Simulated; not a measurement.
# Pt2Cr4O8, a composed functional: a self-consistent calculation at fixed positions

Program: an electronic-structure code (development build), plane waves with its own PAW datasets. The cell is a known structure type with other elements put in, at an estimated volume. It was generated, and needn't be a real material.

## Input

Lengths are in Å, energies in eV and positions fractional. Keys for the starting density, mixing and convergence are left out.

```yaml
crystal:
  lattice:
    - [0.0, 4.159031, 4.159031]
    - [4.159031, 0.0, 4.159031]
    - [4.159031, 4.159031, 0.0]
  atoms:
    - { symbol: Pt, position: [0.125, 0.125, 0.125] }
    - { symbol: Pt, position: [0.875, 0.875, 0.875] }
    - { symbol: Cr, position: [0.5, 0.5, 0.5] }
    - { symbol: Cr, position: [0.0, 0.5, 0.5] }
    - { symbol: Cr, position: [0.5, 0.5, 0.0] }
    - { symbol: Cr, position: [0.5, 0.0, 0.5] }
    - { symbol: O, position: [0.2616, 0.2616, 0.2616] }
    - { symbol: O, position: [0.2848, 0.7384, 0.7384] }
    - { symbol: O, position: [0.2616, 0.2616, 0.7152] }
    - { symbol: O, position: [0.7384, 0.2848, 0.7384] }
    - { symbol: O, position: [0.7152, 0.2616, 0.2616] }
    - { symbol: O, position: [0.7384, 0.7384, 0.7384] }
    - { symbol: O, position: [0.2616, 0.7152, 0.2616] }
    - { symbol: O, position: [0.7384, 0.7384, 0.2848] }
kpoints:
  mp_grid: { grid: [4, 4, 4], shift: [0.0, 0.0, 0.0] }
magnetization:
  spin_polarized: false
scf:
  occupations: { method: fermi_dirac }
  lower_state_search: "off"
hamiltonian:
  pseudopotentials: { kind: paw }
  xc: { exchange: { rpw86: 0.77, slater: 0.23 }, correlation: lyp }
basis:
  ecutwfc: 420
```

## Result

- Free energy: -43017.2828 eV per cell, -3072.6631 eV per atom (its zero depends on the PAW datasets)
- Energy extrapolated to zero smearing: -43017.0222 eV per cell
- Valence electrons: 140
- k-points at the start of the run: 8
- Spin: not polarised

Electrons near each atom are the smooth valence density's integral over a sphere (radii in Å: Pt 1.40, Cr 1.40, O 0.95). The spheres may overlap, only waves up to 11 Å⁻¹ are summed, and the values aren't ionic charges.

| Atom | Electrons |
|---|---|
| Pt 1 | 17.40 |
| Pt 2 | 17.40 |
| Cr 3 | 14.22 |
| Cr 4 | 14.22 |
| Cr 5 | 14.22 |
| Cr 6 | 14.22 |
| O 7 | 5.79 |
| O 8 | 5.79 |
| O 9 | 5.79 |
| O 10 | 5.79 |
| O 11 | 5.79 |
| O 12 | 5.79 |
| O 13 | 5.79 |
| O 14 | 5.79 |

Long-wave Fourier components of the smooth valence density, as its integral over the cell times exp(-iG·r), in electrons:

| h k l | d, Å | Re | Im |
|---|---|---|---|
| 0 0 1 | 4.802 | -7.44 | 0.00 |
| 0 1 0 | 4.802 | -7.44 | 0.00 |
| 1 0 0 | 4.802 | -7.44 | 0.00 |
| 1 1 1 | 4.802 | 7.44 | 0.00 |
| 0 1 -1 | 2.941 | 21.9 | 0.00 |
| 1 0 -1 | 2.941 | 21.9 | 0.00 |
| 1 1 2 | 2.941 | -21.9 | 0.00 |
| 1 2 1 | 2.941 | -21.9 | 0.00 |
| 1 -1 0 | 2.941 | 21.9 | 0.00 |
| 2 1 1 | 2.941 | -21.9 | 0.00 |
| 0 1 2 | 2.508 | -27.9 | 0.00 |
| 0 2 1 | 2.508 | -27.9 | 0.00 |
| 1 0 2 | 2.508 | -27.9 | 0.00 |
| 1 1 -1 | 2.508 | 27.9 | 0.00 |

This state isn't known to be the ground state.
